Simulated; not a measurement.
# N4Sm8S6, PBE: a self-consistent calculation at fixed positions

Program: an electronic-structure code (development build), plane waves with its own PAW datasets. The cell is strained, with displaced atoms. It was generated, and needn't be a real material.

## Input

Lengths are in Å, energies in eV and positions fractional. Keys for the starting density, mixing and convergence are left out.

```yaml
crystal:
  lattice:
    - [-0.034717, 7.635677, 0.367399]
    - [6.673325, -1.938134, 0.051966]
    - [0.001305, -2.27566, -7.785176]
  atoms:
    - { symbol: "N", position: [0.817787, 0.932865, 0.354389] }
    - { symbol: "N", position: [0.322121, 0.939266, 0.360651] }
    - { symbol: "N", position: [0.676983, 0.068983, 0.643488] }
    - { symbol: "N", position: [0.171852, 0.066729, 0.6393] }
    - { symbol: Sm, position: [0.224138, 0.727512, 0.146227] }
    - { symbol: Sm, position: [0.713153, 0.730061, 0.135596] }
    - { symbol: Sm, position: [0.277492, 0.272425, 0.852015] }
    - { symbol: Sm, position: [0.778224, 0.26638, 0.861307] }
    - { symbol: S, position: [0.07964, 0.556341, 0.781677] }
    - { symbol: S, position: [0.592302, 0.555723, 0.779825] }
    - { symbol: S, position: [0.40847, 0.435752, 0.218492] }
    - { symbol: S, position: [0.911773, 0.439409, 0.221498] }
    - { symbol: S, position: [0.998869, 0.002552, 0.001982] }
    - { symbol: S, position: [0.503681, 0.997999, 0.998244] }
    - { symbol: Sm, position: [0.881289, 0.85688, 0.647393] }
    - { symbol: Sm, position: [0.380616, 0.866045, 0.651114] }
    - { symbol: Sm, position: [0.629107, 0.13569, 0.357294] }
    - { symbol: Sm, position: [0.127113, 0.140214, 0.353577] }
kpoints:
  mp_grid: { grid: [3, 3, 3], shift: [0.5, 0.5, 0.0] }
magnetization:
  spin_polarized: false
scf:
  occupations: { method: fermi_dirac }
  lower_state_search: "off"
hamiltonian:
  pseudopotentials: { kind: paw }
  xc: pbe
basis:
  ecutwfc: 420
```

## Result

- Free energy: -72901.1285 eV per cell, -4050.0627 eV per atom (its zero depends on the PAW datasets)
- Energy extrapolated to zero smearing: -72898.2098 eV per cell
- Valence electrons: 184
- k-points at the start of the run: 14
- Spin: not polarised

Electrons near each atom are the smooth valence density's integral over a sphere (radii in Å: N 1.02, Sm 1.40, S 1.32). The spheres may overlap, only waves up to 11 Å⁻¹ are summed, and the values aren't ionic charges.

| Atom | Electrons |
|---|---|
| N 1 | 4.87 |
| N 2 | 4.87 |
| N 3 | 4.88 |
| N 4 | 4.90 |
| Sm 5 | 13.82 |
| Sm 6 | 13.84 |
| Sm 7 | 13.85 |
| Sm 8 | 13.88 |
| S 9 | 5.37 |
| S 10 | 5.37 |
| S 11 | 5.36 |
| S 12 | 5.35 |
| S 13 | 5.42 |
| S 14 | 5.45 |
| Sm 15 | 13.79 |
| Sm 16 | 13.81 |
| Sm 17 | 13.83 |
| Sm 18 | 13.82 |

Long-wave Fourier components of the smooth valence density, as its integral over the cell times exp(-iG·r), in electrons:

| h k l | d, Å | Re | Im |
|---|---|---|---|
| 0 0 1 | 7.665 | 4.07 | 0.72 |
| 1 0 0 | 6.947 | -0.41 | 0.45 |
| 0 1 0 | 6.664 | 37.0 | -0.61 |
| 1 0 -1 | 6.236 | -0.14 | 0.70 |
| 1 -1 0 | 5.647 | -0.16 | 1.28 |
| 1 -1 -1 | 5.181 | -1.61 | 1.29 |
| 0 1 -1 | 5.088 | -35.1 | 0.57 |
| 0 1 1 | 4.972 | -20.5 | 0.94 |
| 1 0 1 | 4.483 | -0.99 | 1.19 |
| 1 1 0 | 4.260 | -0.96 | -0.29 |
| 1 1 -1 | 4.110 | 0.90 | 0.42 |
| 1 -1 1 | 4.100 | 1.62 | 1.76 |
| 1 0 -2 | 3.929 | 0.17 | 2.17 |
| 0 0 2 | 3.832 | -30.6 | 0.26 |

This state isn't known to be the ground state.
